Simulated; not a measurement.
# PdHgCl6Cs2, a composed functional: a self-consistent calculation at fixed positions

Program: an electronic-structure code (development build), plane waves with its own PAW datasets. The cell is strained, with displaced atoms. It was generated, and needn't be a real material.

## Input

Lengths are in Å, energies in eV and positions fractional. Keys for the starting density, mixing and convergence are left out.

```yaml
crystal:
  lattice:
    - [0.000118, 7.453487, 3.6e-05]
    - [7.453383, 0.000118, -9.3e-05]
    - [3.726818, 3.726776, -5.452801]
  atoms:
    - { symbol: Pd, position: [0.997874, 0.005644, 0.019291] }
    - { symbol: Hg, position: [0.495857, 0.498119, 0.006165] }
    - { symbol: Cl, position: [0.264943, 0.284135, 0.423877] }
    - { symbol: Cl, position: [0.724546, 0.715839, 0.580332] }
    - { symbol: Cs, position: [0.723016, 0.239632, 0.527579] }
    - { symbol: Cs, position: [0.238704, 0.744568, 0.495241] }
    - { symbol: Cl, position: [0.229977, 0.219495, 0.008248] }
    - { symbol: Cl, position: [0.243965, 0.808108, 0.952309] }
    - { symbol: Cl, position: [0.783197, 0.772344, 0.005727] }
    - { symbol: Cl, position: [0.800365, 0.236681, 0.989183] }
kpoints:
  mp_grid: { grid: [3, 3, 4], shift: [0.5, 0.5, 0.5] }
magnetization:
  spin_polarized: false
scf:
  occupations: { method: methfessel_paxton, width: 0.0295 }
  lower_state_search: "off"
hamiltonian:
  pseudopotentials: { kind: paw }
  xc:
    exchange: { pbe: { weight: 1.0, kappa: 1.118, mu: 0.2575 } }
    correlation: lda
basis:
  ecutwfc: 420
```

## Result

- Free energy: -39255.1979 eV per cell, -3925.5198 eV per atom (its zero depends on the PAW datasets)
- Energy extrapolated to zero smearing: -39255.1979 eV per cell
- Valence electrons: 98
- k-points at the start of the run: 18
- Spin: not polarised

Electrons near each atom are the smooth valence density's integral over a sphere (radii in Å: Pd 1.40, Hg 1.40, Cl 1.28, Cs 1.40). The spheres may overlap, only waves up to 11 Å⁻¹ are summed, and the values aren't ionic charges.

| Atom | Electrons |
|---|---|
| Pd 1 | 17.32 |
| Hg 2 | 18.63 |
| Cl 3 | 6.30 |
| Cl 4 | 6.28 |
| Cs 5 | 6.70 |
| Cs 6 | 6.70 |
| Cl 7 | 6.31 |
| Cl 8 | 6.27 |
| Cl 9 | 6.25 |
| Cl 10 | 6.31 |

Long-wave Fourier components of the smooth valence density, as its integral over the cell times exp(-iG·r), in electrons:

| h k l | d, Å | Re | Im |
|---|---|---|---|
| 1 0 0 | 6.154 | 0.43 | -0.74 |
| 0 1 1 | 6.154 | -0.66 | -1.94 |
| 1 0 1 | 6.154 | -1.19 | -1.61 |
| 0 1 0 | 6.153 | 0.77 | -1.06 |
| 0 0 1 | 5.453 | 32.8 | 0.07 |
| 1 1 1 | 5.271 | 31.7 | -3.61 |
| 1 -1 0 | 5.270 | 32.2 | -0.27 |
| 1 1 2 | 3.790 | 29.1 | -2.21 |
| 1 -1 -1 | 3.790 | 28.4 | 5.31 |
| 1 1 0 | 3.790 | 28.0 | -0.97 |
| 1 -1 1 | 3.789 | 30.2 | -3.99 |
| 2 0 1 | 3.727 | 28.3 | 2.70 |
| 0 2 1 | 3.727 | 27.9 | -1.88 |
| 0 1 2 | 3.267 | 3.92 | -2.58 |

This state isn't known to be the ground state.
